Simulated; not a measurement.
# In2Li2S4, revPBE: a self-consistent calculation at fixed positions

Program: an electronic-structure code (development build), plane waves with its own PAW datasets. The cell is a known structure type with other elements put in, at an estimated volume. It was generated, and needn't be a real material.

## Input

Lengths are in Å, energies in eV and positions fractional. Keys for the starting density, mixing and convergence are left out.

```yaml
crystal:
  lattice:
    - [0.0, 5.128464, 0.0]
    - [5.128464, 0.0, 0.0]
    - [2.564232, 2.564232, -5.475204]
  atoms:
    - { symbol: In, position: [0.0, 0.0, 0.0] }
    - { symbol: In, position: [0.75, 0.25, 0.5] }
    - { symbol: Li, position: [0.5, 0.5, 0.0] }
    - { symbol: Li, position: [0.25, 0.75, 0.5] }
    - { symbol: S, position: [0.25, 0.25, 0.5] }
    - { symbol: S, position: [0.0, 0.5, 0.0] }
    - { symbol: S, position: [0.5, 0.0, 0.0] }
    - { symbol: S, position: [0.75, 0.75, 0.5] }
kpoints:
  mp_grid: { grid: [4, 4, 4], shift: [0.0, 0.0, 0.0] }
magnetization:
  spin_polarized: false
scf:
  occupations: { method: fermi_dirac }
  lower_state_search: "off"
hamiltonian:
  pseudopotentials: { kind: paw }
  xc: revpbe
basis:
  ecutwfc: 420
```

## Result

- Free energy: -15242.5422 eV per cell, -1905.3178 eV per atom (its zero depends on the PAW datasets)
- Energy extrapolated to zero smearing: -15242.5325 eV per cell
- Valence electrons: 56
- k-points at the start of the run: 13
- Spin: not polarised

Electrons near each atom are the smooth valence density's integral over a sphere (radii in Å: In 1.40, Li 1.40, S 1.32). The spheres may overlap, only waves up to 11 Å⁻¹ are summed, and the values aren't ionic charges.

| Atom | Electrons |
|---|---|
| In 1 | 11.40 |
| In 2 | 11.40 |
| Li 3 | 2.72 |
| Li 4 | 2.72 |
| S 5 | 5.40 |
| S 6 | 5.40 |
| S 7 | 5.40 |
| S 8 | 5.40 |

Long-wave Fourier components of the smooth valence density, as the integral over the cell of the density times exp(-iG·r), in electrons:

| h k l | d, Å | Re | Im |
|---|---|---|---|
| 0 1 0 | 4.644 | 7.61 | -7.61 |
| 0 1 1 | 4.644 | 7.61 | 7.61 |
| 1 0 0 | 4.644 | 7.61 | 7.61 |
| 1 0 1 | 4.644 | 7.61 | -7.61 |
| 1 1 0 | 3.023 | 7.96 | 0.00 |
| 1 1 2 | 3.023 | 7.96 | 0.00 |
| 1 -1 1 | 3.023 | 7.96 | 0.00 |
| 1 -1 -1 | 3.023 | 7.96 | 0.00 |
| 0 1 2 | 2.974 | 5.54 | -5.54 |
| 0 1 -1 | 2.974 | 5.54 | 5.54 |
| 1 0 2 | 2.974 | 5.54 | 5.54 |
| 1 0 -1 | 2.974 | 5.54 | -5.54 |
| 0 0 2 | 2.738 | 26.3 | 0.00 |
| 0 2 1 | 2.564 | 23.9 | 0.00 |

This state isn't known to be the ground state.
